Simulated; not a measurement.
# Bi4Pd4Ba4, r2SCAN: a self-consistent calculation at fixed positions

Program: an electronic-structure code (development build), plane waves with its own PAW datasets. The cell is disordered. It was generated, and needn't be a real material.

## Input

Lengths are in Å, energies in eV and positions fractional. Keys for the starting density, mixing and convergence are left out.

```yaml
crystal:
  lattice:
    - [7.498199, 0.217554, -0.741742]
    - [-0.325744, 6.846873, 1.156161]
    - [-1.611137, -0.608912, 7.384199]
  atoms:
    - { symbol: Bi, position: [0.027342, 0.628322, 0.453338] }
    - { symbol: Bi, position: [0.558829, 0.003328, 0.592464] }
    - { symbol: Bi, position: [0.653653, 0.743124, 0.917442] }
    - { symbol: Bi, position: [0.953706, 0.920947, 0.702818] }
    - { symbol: Pd, position: [0.926803, 0.287484, 0.82876] }
    - { symbol: Pd, position: [0.396227, 0.636795, 0.605503] }
    - { symbol: Pd, position: [0.866736, 0.443454, 0.126224] }
    - { symbol: Pd, position: [0.221494, 0.482763, 0.100718] }
    - { symbol: Ba, position: [0.355102, 0.232407, 0.830811] }
    - { symbol: Ba, position: [0.245618, 0.922973, 0.200925] }
    - { symbol: Ba, position: [0.784374, 0.008842, 0.250659] }
    - { symbol: Ba, position: [0.630257, 0.426038, 0.413552] }
kpoints:
  mp_grid: { grid: [3, 3, 3], shift: [0.5, 0.0, 0.0] }
magnetization:
  spin_polarized: false
scf:
  occupations: { method: fermi_dirac }
  lower_state_search: "off"
hamiltonian:
  pseudopotentials: { kind: paw }
  xc: r2scan
basis:
  ecutwfc: 500
```

## Result

- Free energy: -101447.2686 eV per cell, -8453.9390 eV per atom (its zero depends on the PAW datasets)
- Energy extrapolated to zero smearing: -101447.1655 eV per cell
- Valence electrons: 172
- k-points at the start of the run: 14
- Spin: not polarised

Electrons near each atom are the smooth valence density's integral over a sphere (radii in Å: Bi 1.40, Pd 1.40, Ba 1.40). The spheres may overlap, only waves up to 11 Å⁻¹ are summed, and the values aren't ionic charges.

| Atom | Electrons |
|---|---|
| Bi 1 | 13.01 |
| Bi 2 | 13.11 |
| Bi 3 | 12.97 |
| Bi 4 | 12.94 |
| Pd 5 | 17.16 |
| Pd 6 | 17.37 |
| Pd 7 | 17.28 |
| Pd 8 | 17.15 |
| Ba 9 | 7.39 |
| Ba 10 | 7.40 |
| Ba 11 | 7.48 |
| Ba 12 | 7.43 |

Long-wave Fourier components of the smooth valence density, as its integral over the cell times exp(-iG·r), in electrons:

| h k l | d, Å | Re | Im |
|---|---|---|---|
| 0 0 1 | 7.183 | 3.21 | 13.1 |
| 1 0 0 | 7.168 | 13.3 | 9.76 |
| 0 1 0 | 6.921 | -23.2 | 9.28 |
| 1 0 -1 | 6.098 | 22.1 | 13.0 |
| 0 1 1 | 5.214 | -15.4 | -0.46 |
| 1 -1 0 | 4.994 | -18.1 | 26.3 |
| 1 1 0 | 4.964 | -4.44 | -0.54 |
| 0 1 -1 | 4.782 | -13.9 | -39.9 |
| 1 -1 -1 | 4.765 | 26.0 | -7.50 |
| 1 0 1 | 4.437 | 11.1 | -4.47 |
| 1 1 -1 | 4.407 | -25.0 | -27.2 |
| 1 1 1 | 3.822 | -10.5 | -12.7 |
| 1 0 -2 | 3.699 | 3.46 | -12.3 |
| 2 0 -1 | 3.693 | -18.6 | -27.4 |

This state isn't known to be the ground state.
